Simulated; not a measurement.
# Mg2Ge2Rb, r2SCAN: a self-consistent calculation at fixed positions

Program: an electronic-structure code (development build), plane waves with its own PAW datasets. The cell is a known structure type with other elements put in, then strained and with its atoms displaced. It was generated, and needn't be a real material.

## Input

Lengths are in Å, energies in eV and positions fractional. Keys for the starting density, mixing and convergence are left out.

```yaml
crystal:
  lattice:
    - [-0.01628, 4.748187, -0.027767]
    - [4.790306, -0.01628, 0.01676]
    - [2.366682, 2.399636, -5.827593]
  atoms:
    - { symbol: Mg, position: [0.736244, 0.258657, 0.481534] }
    - { symbol: Mg, position: [0.209151, 0.77946, 0.491458] }
    - { symbol: Ge, position: [0.396512, 0.425901, 0.229701] }
    - { symbol: Ge, position: [0.615871, 0.646479, 0.710242] }
    - { symbol: Rb, position: [0.026457, 0.0355, 0.9834] }
kpoints:
  mp_grid: { grid: [4, 4, 3], shift: [0.0, 0.0, 0.0] }
magnetization:
  spin_polarized: false
scf:
  occupations: { method: fermi_dirac }
  lower_state_search: "off"
hamiltonian:
  pseudopotentials: { kind: paw }
  xc: r2scan
basis:
  ecutwfc: 500
```

## Result

- Free energy: -15737.2544 eV per cell, -3147.4509 eV per atom (its zero depends on the PAW datasets)
- Energy extrapolated to zero smearing: -15737.2191 eV per cell
- Valence electrons: 57
- k-points at the start of the run: 26
- Spin: not polarised

Electrons near each atom are the smooth valence density's integral over a sphere (radii in Å: Mg 1.40, Ge 1.40, Rb 1.40). The spheres may overlap, only waves up to 11 Å⁻¹ are summed, and the values aren't ionic charges.

| Atom | Electrons |
|---|---|
| Mg 1 | 8.93 |
| Mg 2 | 8.92 |
| Ge 3 | 12.81 |
| Ge 4 | 12.90 |
| Rb 5 | 7.50 |

Long-wave Fourier components of the smooth valence density, as its integral over the cell times exp(-iG·r), in electrons:

| h k l | d, Å | Re | Im |
|---|---|---|---|
| 0 0 1 | 5.822 | -12.1 | -1.05 |
| 0 1 0 | 4.441 | -10.5 | 2.60 |
| 0 1 1 | 4.419 | -9.34 | -0.14 |
| 1 0 1 | 4.414 | -8.36 | -2.65 |
| 1 0 0 | 4.379 | -10.6 | -0.03 |
| 1 -1 0 | 3.384 | 11.0 | -0.08 |
| 1 1 1 | 3.361 | 9.73 | -4.89 |
| 0 1 -1 | 3.026 | 15.8 | -6.67 |
| 1 0 2 | 3.022 | 20.1 | 5.75 |
| 0 1 2 | 3.005 | 22.2 | 2.47 |
| 1 0 -1 | 2.988 | 15.3 | -4.25 |
| 1 -1 1 | 2.942 | 15.7 | 5.32 |
| 1 1 2 | 2.915 | 11.7 | 1.73 |
| 0 0 2 | 2.911 | 0.12 | -3.78 |

This state isn't known to be the ground state.
